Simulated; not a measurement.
# Nb4S4C2, r2SCAN: a self-consistent calculation at fixed positions

Program: an electronic-structure code (development build), plane waves with its own PAW datasets. The cell is strained, with displaced atoms. It was generated, and needn't be a real material.

## Input

Lengths are in Å, energies in eV and positions fractional. Keys for the starting density, mixing and convergence are left out.

```yaml
crystal:
  lattice:
    - [4.960877, 2.808348, -0.03224]
    - [-1.735368, 2.94993, 0.045745]
    - [-0.101948, 0.079245, 8.80921]
  atoms:
    - { symbol: Nb, position: [0.208443, 0.523717, 0.13343] }
    - { symbol: Nb, position: [0.676993, 0.018615, 0.138666] }
    - { symbol: Nb, position: [0.360292, 0.997855, 0.854017] }
    - { symbol: Nb, position: [0.873204, 0.586217, 0.845402] }
    - { symbol: S, position: [0.183045, 0.455182, 0.673212] }
    - { symbol: S, position: [0.678917, 0.947292, 0.676575] }
    - { symbol: S, position: [0.386137, 0.050627, 0.320422] }
    - { symbol: S, position: [0.800634, 0.611652, 0.329891] }
    - { symbol: C, position: [0.009853, 0.968314, 0.015516] }
    - { symbol: C, position: [0.481575, 0.562144, 0.005497] }
kpoints:
  mp_grid: { grid: [3, 5, 2], shift: [0.0, 0.5, 0.0] }
magnetization:
  spin_polarized: false
scf:
  occupations: { method: fermi_dirac, width: 0.0302 }
  lower_state_search: "off"
hamiltonian:
  pseudopotentials: { kind: paw }
  xc: r2scan
basis:
  ecutwfc: 500
```

## Result

- Free energy: -22387.6863 eV per cell, -2238.7686 eV per atom (its zero depends on the PAW datasets)
- Energy extrapolated to zero smearing: -22387.6783 eV per cell
- Valence electrons: 84
- k-points at the start of the run: 16
- Spin: not polarised

Electrons near each atom are the smooth valence density's integral over a sphere (radii in Å: Nb 1.40, S 1.32, C 1.06). The spheres may overlap, only waves up to 11 Å⁻¹ are summed, and the values aren't ionic charges.

| Atom | Electrons |
|---|---|
| Nb 1 | 11.61 |
| Nb 2 | 11.59 |
| Nb 3 | 11.49 |
| Nb 4 | 11.52 |
| S 5 | 5.46 |
| S 6 | 5.56 |
| S 7 | 5.47 |
| S 8 | 5.40 |
| C 9 | 3.88 |
| C 10 | 4.05 |

Long-wave Fourier components of the smooth valence density, as the integral over the cell of the density times exp(-iG·r), in electrons:

| h k l | d, Å | Re | Im |
|---|---|---|---|
| 0 0 1 | 8.806 | 27.0 | 0.81 |
| 1 0 0 | 5.700 | -3.50 | -0.60 |
| 1 0 -1 | 4.809 | -1.24 | -6.17 |
| 1 0 1 | 4.761 | 0.62 | 1.02 |
| 0 0 2 | 4.403 | -11.6 | -1.57 |
| 1 0 -2 | 3.503 | 1.93 | -2.20 |
| 1 0 2 | 3.466 | -0.34 | -1.41 |
| 0 1 0 | 3.421 | 1.88 | 7.24 |
| 0 1 1 | 3.218 | -1.40 | 3.07 |
| 0 1 -1 | 3.160 | 3.10 | 3.59 |
| 1 -1 0 | 2.955 | -8.62 | 1.22 |
| 0 0 3 | 2.936 | -8.93 | -4.14 |
| 1 1 0 | 2.912 | -16.6 | 7.07 |
| 2 0 0 | 2.850 | -10.9 | 4.79 |

This state isn't known to be the ground state.
